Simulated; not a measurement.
# Si4Ce2, PBE: a self-consistent calculation at fixed positions

Program: an electronic-structure code (development build), plane waves with its own PAW datasets. The cell is strained, with displaced atoms. It was generated, and needn't be a real material.

## Input

Lengths are in Å, energies in eV and positions fractional. Keys for the starting density, mixing and convergence are left out.

```yaml
crystal:
  lattice:
    - [-0.01425, 4.385168, -0.048327]
    - [4.101853, -0.01425, -0.007535]
    - [2.056347, 2.265927, -7.06393]
  atoms:
    - { symbol: Si, position: [0.397768, 0.430354, 0.176919] }
    - { symbol: Si, position: [0.177399, 0.681451, 0.663012] }
    - { symbol: Si, position: [0.334024, 0.847436, 0.331866] }
    - { symbol: Si, position: [0.562235, 0.594834, 0.833283] }
    - { symbol: Ce, position: [0.999858, 0.005847, 0.008402] }
    - { symbol: Ce, position: [0.739033, 0.240914, 0.495186] }
kpoints:
  mp_grid: { grid: [4, 5, 3], shift: [0.5, 0.5, 0.0] }
magnetization:
  spin_polarized: false
scf:
  occupations: { method: fermi_dirac }
  lower_state_search: "off"
hamiltonian:
  pseudopotentials: { kind: paw }
  xc: pbe
basis:
  ecutwfc: 420
```

## Result

- Free energy: -15698.1751 eV per cell, -2616.3625 eV per atom (its zero depends on the PAW datasets)
- Energy extrapolated to zero smearing: -15697.9999 eV per cell
- Valence electrons: 40
- k-points at the start of the run: 30
- Spin: not polarised

Electrons near each atom are the smooth valence density's integral over a sphere (radii in Å: Si 1.40, Ce 1.40). The spheres may overlap, only waves up to 11 Å⁻¹ are summed, and the values aren't ionic charges.

| Atom | Electrons |
|---|---|
| Si 1 | 3.59 |
| Si 2 | 3.45 |
| Si 3 | 3.64 |
| Si 4 | 3.41 |
| Ce 5 | 9.33 |
| Ce 6 | 9.34 |

Long-wave Fourier components of the smooth valence density, as its integral over the cell times exp(-iG·r), in electrons:

| h k l | d, Å | Re | Im |
|---|---|---|---|
| 0 0 1 | 7.035 | -0.24 | -0.96 |
| 1 0 1 | 4.213 | 4.33 | -4.19 |
| 1 0 0 | 4.159 | 2.78 | 2.85 |
| 0 1 1 | 3.942 | 2.54 | 3.06 |
| 0 1 0 | 3.934 | 4.00 | -3.29 |
| 0 0 2 | 3.517 | 8.18 | -0.20 |
| 1 0 2 | 3.239 | 4.65 | 4.61 |
| 1 0 -1 | 3.167 | 5.20 | -4.56 |
| 0 1 2 | 3.093 | 5.46 | -5.38 |
| 0 1 -1 | 3.082 | 4.62 | 4.75 |
| 1 -1 0 | 3.006 | -0.06 | 0.47 |
| 1 1 1 | 2.985 | 0.05 | -0.83 |
| 1 -1 1 | 2.776 | 9.36 | 0.29 |
| 1 1 2 | 2.766 | 9.11 | 0.09 |

This state isn't known to be the ground state.
